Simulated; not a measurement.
# BrF6Mg, PBE: a self-consistent calculation at fixed positions

Program: an electronic-structure code (development build), plane waves with its own PAW datasets. The cell is a known structure type with other elements put in, then strained and with its atoms displaced. It was generated, and needn't be a real material.

## Input

Lengths are in Å, energies in eV and positions fractional. Keys for the starting density, mixing and convergence are left out.

```yaml
crystal:
  lattice:
    - [5.454583, -0.013219, 0.007624]
    - [-2.738739, 4.732206, -0.004039]
    - [0.014193, -3.15062, 4.683441]
  atoms:
    - { symbol: Br, position: [0.001005, 0.994947, 0.978641] }
    - { symbol: F, position: [0.247798, 0.918443, 0.749522] }
    - { symbol: F, position: [0.815886, 0.050683, 0.748972] }
    - { symbol: F, position: [0.672071, 0.54539, 0.787608] }
    - { symbol: F, position: [0.775618, 0.127275, 0.240977] }
    - { symbol: F, position: [0.140846, 0.883105, 0.233926] }
    - { symbol: F, position: [0.307939, 0.482374, 0.246877] }
    - { symbol: Mg, position: [0.505893, 0.99747, 0.493729] }
kpoints:
  mp_grid: { grid: [4, 5, 4], shift: [0.0, 0.5, 0.5] }
magnetization:
  spin_polarized: false
scf:
  occupations: { method: fermi_dirac, width: 0.1248 }
  lower_state_search: "off"
hamiltonian:
  pseudopotentials: { kind: paw }
  xc: pbe
basis:
  ecutwfc: 420
```

## Result

- Free energy: -9552.8187 eV per cell, -1194.1023 eV per atom (its zero depends on the PAW datasets)
- Energy extrapolated to zero smearing: -9552.7085 eV per cell
- Valence electrons: 59
- k-points at the start of the run: 40
- Spin: not polarised

Electrons near each atom are the smooth valence density's integral over a sphere (radii in Å: Br 1.40, F 0.96, Mg 1.40). The spheres may overlap, only waves up to 11 Å⁻¹ are summed, and the values aren't ionic charges.

| Atom | Electrons |
|---|---|
| Br 1 | 6.74 |
| F 2 | 6.70 |
| F 3 | 6.72 |
| F 4 | 6.69 |
| F 5 | 6.67 |
| F 6 | 6.66 |
| F 7 | 6.69 |
| Mg 8 | 9.20 |

Long-wave Fourier components of the smooth valence density, as its integral over the cell times exp(-iG·r), in electrons:

| h k l | d, Å | Re | Im |
|---|---|---|---|
| 0 0 1 | 4.683 | -1.33 | -0.06 |
| 1 -1 0 | 4.483 | -3.15 | 0.87 |
| 0 1 -1 | 4.479 | -0.98 | -2.47 |
| 1 0 0 | 4.473 | -1.44 | 0.67 |
| 1 -1 1 | 3.930 | 19.7 | 1.89 |
| 0 1 0 | 3.921 | 19.3 | 2.10 |
| 1 0 -1 | 3.910 | 19.9 | 2.84 |
| 1 0 1 | 2.820 | 0.89 | -1.36 |
| 0 1 -2 | 2.819 | 1.89 | 1.08 |
| 1 -1 -1 | 2.817 | 2.96 | -4.66 |
| 1 -2 1 | 2.734 | -4.94 | 1.80 |
| 2 -1 0 | 2.727 | -4.04 | -0.19 |
| 1 1 -1 | 2.722 | -2.94 | 1.94 |
| 1 -1 2 | 2.419 | -3.98 | 1.03 |

This state isn't known to be the ground state.
